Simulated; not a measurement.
# Ge2Cl6, PBE0: a self-consistent calculation at fixed positions

Program: an electronic-structure code (development build), plane waves with its own PAW datasets. The cell is a known structure type with other elements put in, at an estimated volume. It was generated, and needn't be a real material.

## Input

Lengths are in Å, energies in eV and positions fractional. Keys for the starting density, mixing and convergence are left out.

```yaml
crystal:
  lattice:
    - [3.627933, 6.283764, 0.0]
    - [-3.627933, 6.283764, 0.0]
    - [0.0, 0.0, 4.117788]
  atoms:
    - { symbol: Ge, position: [0.3333, 0.3334, 0.25] }
    - { symbol: Ge, position: [0.6666, 0.6667, 0.75] }
    - { symbol: Cl, position: [0.3882, 0.9136, 0.25] }
    - { symbol: Cl, position: [0.0864, 0.3018, 0.75] }
    - { symbol: Cl, position: [0.6982, 0.3882, 0.25] }
    - { symbol: Cl, position: [0.6118, 0.0864, 0.75] }
    - { symbol: Cl, position: [0.9136, 0.6982, 0.25] }
    - { symbol: Cl, position: [0.3018, 0.6118, 0.75] }
kpoints:
  mp_grid: { grid: [2, 2, 3], shift: [0, 0, 0] }
magnetization:
  spin_polarized: false
scf:
  occupations: { method: fermi_dirac }
hamiltonian:
  pseudopotentials: { kind: paw }
  xc: pbe0
basis:
  ecutwfc: 420
```

## Result

The hybrid ran on the mesh above. Its free energy and density were then corrected to a 3×3×5 mesh, by adding the change that a PBE run showed between the two meshes.

- Free energy: -15074.4619 eV per cell, -1884.3077 eV per atom (its zero depends on the PAW datasets)
- Valence electrons: 70
- k-points at the start of the run: 8
- Spin: not polarised

Electrons near each atom are the smooth valence density's integral over a sphere (radii in Å: Ge 1.40, Cl 1.28). The spheres may overlap, only waves up to 11 Å⁻¹ are summed, and the values aren't ionic charges.

| Atom | Electrons |
|---|---|
| Ge 1 | 12.13 |
| Ge 2 | 12.13 |
| Cl 3 | 6.09 |
| Cl 4 | 6.10 |
| Cl 5 | 6.10 |
| Cl 6 | 6.09 |
| Cl 7 | 6.10 |
| Cl 8 | 6.10 |

Long-wave Fourier components of the smooth valence density, as its integral over the cell times exp(-iG·r), in electrons:

| h k l | d, Å | Re | Im |
|---|---|---|---|
| 0 1 0 | 6.284 | -15.0 | 0.00 |
| 1 0 0 | 6.284 | -15.0 | 0.00 |
| 1 1 0 | 6.284 | -15.0 | 0.00 |
| 1 -1 0 | 3.628 | 10.9 | 0.01 |
| 1 2 0 | 3.628 | 10.9 | -0.01 |
| 2 1 0 | 3.628 | 10.9 | 0.01 |
| 0 1 1 | 3.444 | -10.7 | 0.01 |
| 0 1 -1 | 3.444 | 10.7 | -0.01 |
| 1 0 1 | 3.444 | -10.7 | -0.01 |
| 1 0 -1 | 3.444 | 10.7 | 0.01 |
| 1 1 1 | 3.444 | 10.7 | 0.00 |
| 1 1 -1 | 3.444 | -10.7 | 0.00 |
| 0 2 0 | 3.142 | -10.8 | 0.01 |
| 2 0 0 | 3.142 | -10.8 | -0.01 |

This state isn't known to be the ground state.
